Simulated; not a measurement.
# Cu2S9Er5, PBE: a self-consistent calculation at fixed positions

Program: an electronic-structure code (development build), plane waves with its own PAW datasets. The system is an isolated atom, molecule or cluster in a periodic box.

## Input

Lengths are in Å, energies in eV and positions fractional. Keys for the starting density, mixing and convergence are left out.

```yaml
crystal:
  lattice:
    - [14.38773, 0.0, 0.0]
    - [0.0, 15.40253, 0.0]
    - [0.0, 0.0, 16.202215]
  atoms:
    - { symbol: Cu, position: [0.543019253, 0.519321012, 0.507456373] }
    - { symbol: S, position: [0.446902543, 0.555389287, 0.60675394] }
    - { symbol: Er, position: [0.479965628, 0.705644305, 0.565871451] }
    - { symbol: S, position: [0.612032598, 0.648002062, 0.463549569] }
    - { symbol: Er, position: [0.317157934, 0.523213542, 0.496882591] }
    - { symbol: Er, position: [0.462231252, 0.466163547, 0.750555872] }
    - { symbol: S, position: [0.280902371, 0.374831946, 0.535549857] }
    - { symbol: Er, position: [0.499225593, 0.62737181, 0.34134827] }
    - { symbol: S, position: [0.468523513, 0.325702195, 0.68025569] }
    - { symbol: S, position: [0.370973288, 0.677205542, 0.441151018] }
    - { symbol: S, position: [0.451781678, 0.468914429, 0.392200166] }
    - { symbol: S, position: [0.633939725, 0.555939224, 0.249444128] }
    - { symbol: Er, position: [0.60404966, 0.262395032, 0.595231418] }
    - { symbol: S, position: [0.65776496, 0.418032792, 0.533490472] }
    - { symbol: S, position: [0.606341525, 0.737604968, 0.674729659] }
    - { symbol: Cu, position: [0.719097629, 0.553671305, 0.494386603] }
kpoints:
  mp_grid: { grid: [1, 1, 1], shift: [0.0, 0.0, 0.0] }
magnetization:
  spin_polarized: false
scf:
  occupations: { method: fermi_dirac }
  lower_state_search: "off"
hamiltonian:
  pseudopotentials: { kind: paw }
  xc: pbe
basis:
  ecutwfc: 420
```

## Result

- Free energy: -81805.5162 eV per cell, -5112.8448 eV per atom (its zero depends on the PAW datasets)
- Energy extrapolated to zero smearing: -81803.9155 eV per cell
- Valence electrons: 202
- k-points at the start of the run: 1
- Spin: not polarised

Electrons near each atom are the smooth valence density's integral over a sphere (radii in Å: Cu 1.40, S 1.32, Er 1.40). The spheres may overlap, only waves up to 11 Å⁻¹ are summed, and the values aren't ionic charges.

| Atom | Electrons |
|---|---|
| Cu 1 | 18.81 |
| S 2 | 5.57 |
| Er 3 | 20.14 |
| S 4 | 5.47 |
| Er 5 | 20.10 |
| Er 6 | 20.03 |
| S 7 | 5.13 |
| Er 8 | 20.05 |
| S 9 | 5.35 |
| S 10 | 5.40 |
| S 11 | 5.23 |
| S 12 | 5.00 |
| Er 13 | 19.97 |
| S 14 | 5.28 |
| S 15 | 5.07 |
| Cu 16 | 18.36 |

Long-wave Fourier components of the smooth valence density, as its integral over the cell times exp(-iG·r), in electrons:

| h k l | d, Å | Re | Im |
|---|---|---|---|
| 0 0 1 | 16.202 | -145 | 27.4 |
| 0 1 0 | 15.402 | -137 | 28.2 |
| 1 0 0 | 14.388 | -149 | 11.0 |
| 0 1 1 | 11.163 | 121 | -32.9 |
| 0 1 -1 | 11.163 | 71.4 | -16.0 |
| 1 0 1 | 10.758 | 99.8 | -33.6 |
| 1 0 -1 | 10.758 | 98.5 | 15.6 |
| 1 1 0 | 10.514 | 99.0 | -24.9 |
| 1 -1 0 | 10.514 | 92.6 | 25.3 |
| 1 1 1 | 8.820 | -94.3 | 36.2 |
| 1 1 -1 | 8.820 | -37.1 | 10.3 |
| 1 -1 1 | 8.820 | -42.5 | -15.3 |
| 1 -1 -1 | 8.820 | -65.9 | -26.2 |
| 0 0 2 | 8.101 | 57.9 | -22.3 |

This state isn't known to be the ground state.
